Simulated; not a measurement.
# ZnGeF3, r2SCAN: a self-consistent calculation at fixed positions

Program: an electronic-structure code (development build), plane waves with its own PAW datasets. The cell is a known structure type with other elements put in, then strained and with its atoms displaced. It was generated, and needn't be a real material.

## Input

Lengths are in Å, energies in eV and positions fractional. Keys for the starting density, mixing and convergence are left out.

```yaml
crystal:
  lattice:
    - [3.780177, -0.0197, -0.013362]
    - [-0.0197, 3.77396, -0.011904]
    - [-0.013362, -0.011904, 3.797807]
  atoms:
    - { symbol: Zn, position: [0.52992, 0.509723, 0.486856] }
    - { symbol: Ge, position: [0.023284, 0.966414, 0.003217] }
    - { symbol: F, position: [0.509486, 0.490543, 0.985593] }
    - { symbol: F, position: [0.029008, 0.544741, 0.550111] }
    - { symbol: F, position: [0.51764, 0.036671, 0.455479] }
kpoints:
  mp_grid: { grid: [5, 5, 5], shift: [0.5, 0.5, 0.0] }
magnetization:
  spin_polarized: false
scf:
  occupations: { method: gaussian, width: 0.0151 }
  lower_state_search: "off"
hamiltonian:
  pseudopotentials: { kind: paw }
  xc: r2scan
basis:
  ecutwfc: 500
```

## Result

- Free energy: -10056.1884 eV per cell, -2011.2377 eV per atom (its zero depends on the PAW datasets)
- Energy extrapolated to zero smearing: -10056.1882 eV per cell
- Valence electrons: 47
- k-points at the start of the run: 63
- Spin: not polarised

Electrons near each atom are the smooth valence density's integral over a sphere (radii in Å: Zn 1.40, Ge 1.40, F 0.96). The spheres may overlap, only waves up to 11 Å⁻¹ are summed, and the values aren't ionic charges.

| Atom | Electrons |
|---|---|
| Zn 1 | 12.77 |
| Ge 2 | 12.41 |
| F 3 | 6.80 |
| F 4 | 6.80 |
| F 5 | 6.82 |

Long-wave Fourier components of the smooth valence density, as its integral over the cell times exp(-iG·r), in electrons:

| h k l | d, Å | Re | Im |
|---|---|---|---|
| 0 0 1 | 3.798 | -4.10 | -0.24 |
| 1 0 0 | 3.780 | -4.65 | 0.13 |
| 0 1 0 | 3.774 | -4.76 | 2.71 |
| 1 0 -1 | 2.689 | 11.1 | -5.11 |
| 0 1 -1 | 2.685 | 12.0 | 3.74 |
| 1 -1 0 | 2.685 | 11.2 | -5.86 |
| 1 0 1 | 2.670 | 12.1 | 0.83 |
| 0 1 1 | 2.668 | 10.8 | -2.04 |
| 1 1 0 | 2.657 | 12.3 | 2.61 |
| 1 -1 -1 | 2.193 | 13.3 | -0.98 |
| 1 -1 1 | 2.192 | 13.0 | -1.92 |
| 1 1 -1 | 2.187 | 13.4 | -0.67 |
| 1 1 1 | 2.167 | 12.7 | -1.45 |
| 0 0 2 | 1.899 | 23.2 | 1.20 |

This state isn't known to be the ground state.
